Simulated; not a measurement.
# Pb2F2Cl2, PBEsol: a self-consistent calculation at fixed positions

Program: an electronic-structure code (development build), plane waves with its own PAW datasets. The cell is strained, with displaced atoms. It was generated, and needn't be a real material.

## Input

Lengths are in Å, energies in eV and positions fractional. Keys for the starting density, mixing and convergence are left out.

```yaml
crystal:
  lattice:
    - [4.142762, -0.045325, -0.219755]
    - [-0.045325, 4.238913, 0.083158]
    - [-0.386953, 0.146428, 7.225987]
  atoms:
    - { symbol: Pb, position: [0.946648, 0.585998, 0.155502] }
    - { symbol: Pb, position: [0.562971, 0.96552, 0.780845] }
    - { symbol: F, position: [0.937742, 0.966203, 0.967692] }
    - { symbol: F, position: [0.445541, 0.491514, 0.03759] }
    - { symbol: Cl, position: [0.991014, 0.447877, 0.650106] }
    - { symbol: Cl, position: [0.429064, 0.980376, 0.382864] }
kpoints:
  mp_grid: { grid: [5, 4, 3], shift: [0.0, 0.5, 0.5] }
magnetization:
  spin_polarized: false
scf:
  occupations: { method: fermi_dirac }
  lower_state_search: "off"
hamiltonian:
  pseudopotentials: { kind: paw }
  xc: pbesol
total_charge: 2
basis:
  ecutwfc: 420
```

## Result

- Free energy: -27245.3849 eV per cell, -4540.8975 eV per atom (its zero depends on the PAW datasets)
- Energy extrapolated to zero smearing: -27245.2828 eV per cell
- Valence electrons: 54
- k-points at the start of the run: 30
- Spin: not polarised

Electrons near each atom are the smooth valence density's integral over a sphere (radii in Å: Pb 1.40, F 0.96, Cl 1.28). The spheres may overlap, only waves up to 11 Å⁻¹ are summed, and the values aren't ionic charges.

| Atom | Electrons |
|---|---|
| Pb 1 | 11.73 |
| Pb 2 | 11.77 |
| F 3 | 6.75 |
| F 4 | 6.59 |
| Cl 5 | 5.88 |
| Cl 6 | 5.83 |

Long-wave Fourier components of the smooth valence density, as its integral over the cell times exp(-iG·r), in electrons:

| h k l | d, Å | Re | Im |
|---|---|---|---|
| 0 0 1 | 7.191 | 13.9 | 2.45 |
| 0 1 0 | 4.236 | 1.16 | 7.03 |
| 1 0 0 | 4.125 | 0.52 | 5.19 |
| 1 0 -1 | 3.753 | 6.72 | 10.2 |
| 0 1 1 | 3.712 | -0.40 | 15.4 |
| 0 0 2 | 3.596 | -1.56 | -4.94 |
| 0 1 -1 | 3.590 | -6.38 | -6.79 |
| 1 0 1 | 3.425 | 0.07 | -2.46 |
| 1 -1 0 | 2.983 | -6.63 | 0.92 |
| 1 1 0 | 2.928 | -10.6 | 4.82 |
| 1 0 -2 | 2.865 | 1.23 | 6.96 |
| 1 -1 -1 | 2.862 | 20.0 | 2.93 |
| 0 1 2 | 2.794 | -1.89 | 16.5 |
| 1 1 -1 | 2.759 | 7.57 | 9.58 |

This state isn't known to be the ground state.
